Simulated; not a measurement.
# SmGa2Ru2, r2SCAN: a self-consistent calculation at fixed positions

Program: an electronic-structure code (development build), plane waves with its own PAW datasets. The cell is a known structure type with other elements put in, at an estimated volume. It was generated, and needn't be a real material.

## Input

Lengths are in Å, energies in eV and positions fractional. Keys for the starting density, mixing and convergence are left out.

```yaml
crystal:
  lattice:
    - [0.0, 4.195289, 0.0]
    - [4.195289, 0.0, 0.0]
    - [2.097645, 2.097645, -4.858177]
  atoms:
    - { symbol: Sm, position: [0.0, 0.0, 0.0] }
    - { symbol: Ga, position: [0.375, 0.375, 0.25] }
    - { symbol: Ga, position: [0.625, 0.625, 0.75] }
    - { symbol: Ru, position: [0.75, 0.25, 0.5] }
    - { symbol: Ru, position: [0.25, 0.75, 0.5] }
kpoints:
  mp_grid: { grid: [5, 5, 4], shift: [0.5, 0.5, 0.0] }
magnetization:
  spin_polarized: false
scf:
  occupations: { method: fermi_dirac, width: 0.0372 }
  lower_state_search: standard
hamiltonian:
  pseudopotentials: { kind: paw }
  xc: r2scan
basis:
  ecutwfc: 500
```

## Result

- Free energy: -27616.9847 eV per cell, -5523.3969 eV per atom (its zero depends on the PAW datasets)
- Energy extrapolated to zero smearing: -27616.9666 eV per cell
- Valence electrons: 74
- k-points at the start of the run: 51 (the crystal's symmetry wasn't imposed)
- Spin: not polarised

Electrons near each atom are the smooth valence density's integral over a sphere (radii in Å: Sm 1.40, Ga 1.40, Ru 1.40). The spheres may overlap, only waves up to 11 Å⁻¹ are summed, and the values aren't ionic charges.

| Atom | Electrons |
|---|---|
| Sm 1 | 13.71 |
| Ga 2 | 12.77 |
| Ga 3 | 12.77 |
| Ru 4 | 15.41 |
| Ru 5 | 15.41 |

Long-wave Fourier components of the smooth valence density, as its integral over the cell times exp(-iG·r), in electrons:

| h k l | d, Å | Re | Im |
|---|---|---|---|
| 0 0 1 | 4.858 | -14.1 | 0.00 |
| 0 1 1 | 3.852 | -3.89 | 0.00 |
| 1 0 1 | 3.852 | -3.89 | 0.00 |
| 0 1 0 | 3.852 | -3.89 | 0.00 |
| 1 0 0 | 3.852 | -3.89 | 0.00 |
| 1 -1 0 | 2.966 | 7.50 | 0.00 |
| 1 1 1 | 2.966 | 7.52 | 0.00 |
| 0 1 2 | 2.564 | 19.0 | 0.00 |
| 1 0 2 | 2.564 | 19.0 | 0.00 |
| 0 1 -1 | 2.564 | 19.0 | 0.00 |
| 1 0 -1 | 2.564 | 19.0 | 0.00 |
| 1 1 2 | 2.532 | 23.4 | 0.00 |
| 1 -1 1 | 2.532 | 23.4 | 0.00 |
| 1 -1 -1 | 2.532 | 23.4 | 0.00 |

This state isn't known to be the ground state.
